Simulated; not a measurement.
# Ge, r2SCAN: a self-consistent calculation at fixed positions

Program: an electronic-structure code (development build), plane waves with its own PAW datasets. The system is an isolated atom, molecule or cluster in a periodic box.

## Input

Lengths are in Å, energies in eV and positions fractional. Keys for the starting density, mixing and convergence are left out.

```yaml
crystal:
  lattice:
    - [10.260307, 0.0, 0.0]
    - [0.0, 11.554625, 0.0]
    - [0.0, 0.0, 11.567998]
  atoms:
    - { symbol: Ge, position: [0.745871, 0.79633, 0.920537] }
kpoints:
  mp_grid: { grid: [1, 1, 1], shift: [0.0, 0.0, 0.0] }
magnetization:
  spin_polarized: false
scf:
  occupations: { method: gaussian, width: 0.1283 }
  lower_state_search: "off"
hamiltonian:
  pseudopotentials: { kind: paw }
  xc: r2scan
basis:
  ecutwfc: 500
```

## Result

- Free energy: -4297.9990 eV per cell, -4297.9990 eV per atom (its zero depends on the PAW datasets)
- Energy extrapolated to zero smearing: -4297.9000 eV per cell
- Valence electrons: 14
- k-points at the start of the run: 1
- Spin: not polarised

Electrons near each atom are the smooth valence density's integral over a sphere (radii in Å: Ge 1.40). The spheres may overlap, only waves up to 11 Å⁻¹ are summed, and the values aren't ionic charges.

| Atom | Electrons |
|---|---|
| Ge 1 | 12.31 |

Long-wave Fourier components of the smooth valence density, as its integral over the cell times exp(-iG·r), in electrons:

| h k l | d, Å | Re | Im |
|---|---|---|---|
| 0 0 1 | 11.568 | 11.9 | 6.47 |
| 0 1 0 | 11.555 | 3.88 | 12.9 |
| 1 0 0 | 10.260 | -0.35 | 13.4 |
| 0 1 1 | 8.175 | -2.70 | 12.8 |
| 0 1 -1 | 8.175 | 9.28 | 9.19 |
| 1 0 1 | 7.676 | -6.50 | 11.2 |
| 1 0 -1 | 7.676 | 5.91 | 11.5 |
| 1 1 0 | 7.672 | -12.5 | 3.40 |
| 1 -1 0 | 7.672 | 12.3 | 4.04 |
| 1 1 1 | 6.394 | -12.2 | -2.91 |
| 1 1 -1 | 6.394 | -9.06 | 8.69 |
| 1 -1 1 | 6.394 | 8.60 | 9.15 |
| 1 -1 -1 | 6.394 | 12.3 | -2.28 |
| 0 0 2 | 5.784 | 6.65 | 10.3 |

This state isn't known to be the ground state.
